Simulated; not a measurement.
# Rh8Ti8As8, a composed functional: a self-consistent calculation at fixed positions

Program: an electronic-structure code (development build), plane waves with its own PAW datasets. The cell is disordered. It was generated, and needn't be a real material.

## Input

Lengths are in Å, energies in eV and positions fractional. Keys for the starting density, mixing and convergence are left out.

```yaml
crystal:
  lattice:
    - [6.903568, 0.284754, 1.217381]
    - [0.632618, 7.755094, 1.303695]
    - [-1.052128, -0.276277, 7.344507]
  atoms:
    - { symbol: Rh, position: [0.032507, 0.937703, 0.900753] }
    - { symbol: Rh, position: [0.738341, 0.216026, 0.929559] }
    - { symbol: Rh, position: [0.783141, 0.685182, 0.672432] }
    - { symbol: Rh, position: [0.944351, 0.33165, 0.585352] }
    - { symbol: Rh, position: [0.536254, 0.06388, 0.727188] }
    - { symbol: Rh, position: [0.479574, 0.546602, 0.395683] }
    - { symbol: Rh, position: [0.430876, 0.809509, 0.580269] }
    - { symbol: Rh, position: [0.875865, 0.990285, 0.581476] }
    - { symbol: Ti, position: [0.501671, 0.48921, 0.762847] }
    - { symbol: Ti, position: [0.073659, 0.159283, 0.242268] }
    - { symbol: Ti, position: [0.729316, 0.51456, 0.078445] }
    - { symbol: Ti, position: [0.374448, 0.338406, 0.098111] }
    - { symbol: Ti, position: [0.457011, 0.992438, 0.249322] }
    - { symbol: Ti, position: [0.682377, 0.236488, 0.343106] }
    - { symbol: Ti, position: [0.071579, 0.493024, 0.867202] }
    - { symbol: Ti, position: [0.037447, 0.676663, 0.173653] }
    - { symbol: As, position: [0.391206, 0.687346, 0.089148] }
    - { symbol: As, position: [0.819862, 0.975009, 0.169261] }
    - { symbol: As, position: [0.720601, 0.74175, 0.347028] }
    - { symbol: As, position: [0.707636, 0.834067, 0.944964] }
    - { symbol: As, position: [0.198744, 0.073791, 0.581425] }
    - { symbol: As, position: [0.103492, 0.607491, 0.529793] }
    - { symbol: As, position: [0.223963, 0.177697, 0.858974] }
    - { symbol: As, position: [0.259219, 0.333073, 0.43006] }
kpoints:
  mp_grid: { grid: [3, 3, 3], shift: [0.5, 0.5, 0.0] }
magnetization:
  spin_polarized: false
scf:
  occupations: { method: fermi_dirac }
  lower_state_search: "off"
hamiltonian:
  pseudopotentials: { kind: paw }
  xc: { exchange: { pbe: 0.38, slater: 0.62 }, correlation: pbe }
basis:
  ecutwfc: 420
```

## Result

- Free energy: -108255.3212 eV per cell, -4510.6384 eV per atom (its zero depends on the PAW datasets)
- Energy extrapolated to zero smearing: -108254.9399 eV per cell
- Valence electrons: 352
- k-points at the start of the run: 14
- Spin: not polarised

Electrons near each atom are the smooth valence density's integral over a sphere (radii in Å: Rh 1.40, Ti 1.40, As 1.40). The spheres may overlap, only waves up to 11 Å⁻¹ are summed, and the values aren't ionic charges.

| Atom | Electrons |
|---|---|
| Rh 1 | 16.36 |
| Rh 2 | 16.20 |
| Rh 3 | 16.50 |
| Rh 4 | 16.27 |
| Rh 5 | 16.35 |
| Rh 6 | 16.51 |
| Rh 7 | 16.36 |
| Rh 8 | 16.30 |
| Ti 9 | 10.74 |
| Ti 10 | 10.92 |
| Ti 11 | 11.00 |
| Ti 12 | 11.04 |
| Ti 13 | 10.90 |
| Ti 14 | 10.90 |
| Ti 15 | 10.92 |
| Ti 16 | 11.01 |
| As 17 | 14.20 |
| As 18 | 14.79 |
| As 19 | 14.57 |
| As 20 | 14.47 |
| As 21 | 14.70 |
| As 22 | 14.26 |
| As 23 | 14.40 |
| As 24 | 14.57 |

Long-wave Fourier components of the smooth valence density, as the integral over the cell of the density times exp(-iG·r), in electrons:

| h k l | d, Å | Re | Im |
|---|---|---|---|
| 0 1 0 | 7.754 | 14.6 | 4.88 |
| 0 0 1 | 7.374 | -15.5 | 13.9 |
| 1 0 0 | 6.939 | -0.66 | 18.7 |
| 0 1 1 | 5.671 | 16.8 | 13.5 |
| 1 1 0 | 5.589 | -14.9 | 3.91 |
| 1 0 1 | 5.089 | -0.43 | 30.8 |
| 0 1 -1 | 5.067 | 1.84 | -17.2 |
| 1 0 -1 | 5.019 | -0.55 | 1.06 |
| 1 -1 0 | 4.834 | 38.4 | 27.7 |
| 1 1 1 | 4.666 | 27.0 | 4.29 |
| 1 1 -1 | 4.269 | 3.42 | 32.7 |
| 1 -1 -1 | 4.160 | -8.41 | -4.21 |
| 1 -1 1 | 3.935 | 13.6 | -22.1 |
| 0 2 0 | 3.877 | 0.03 | -23.3 |

This state isn't known to be the ground state.
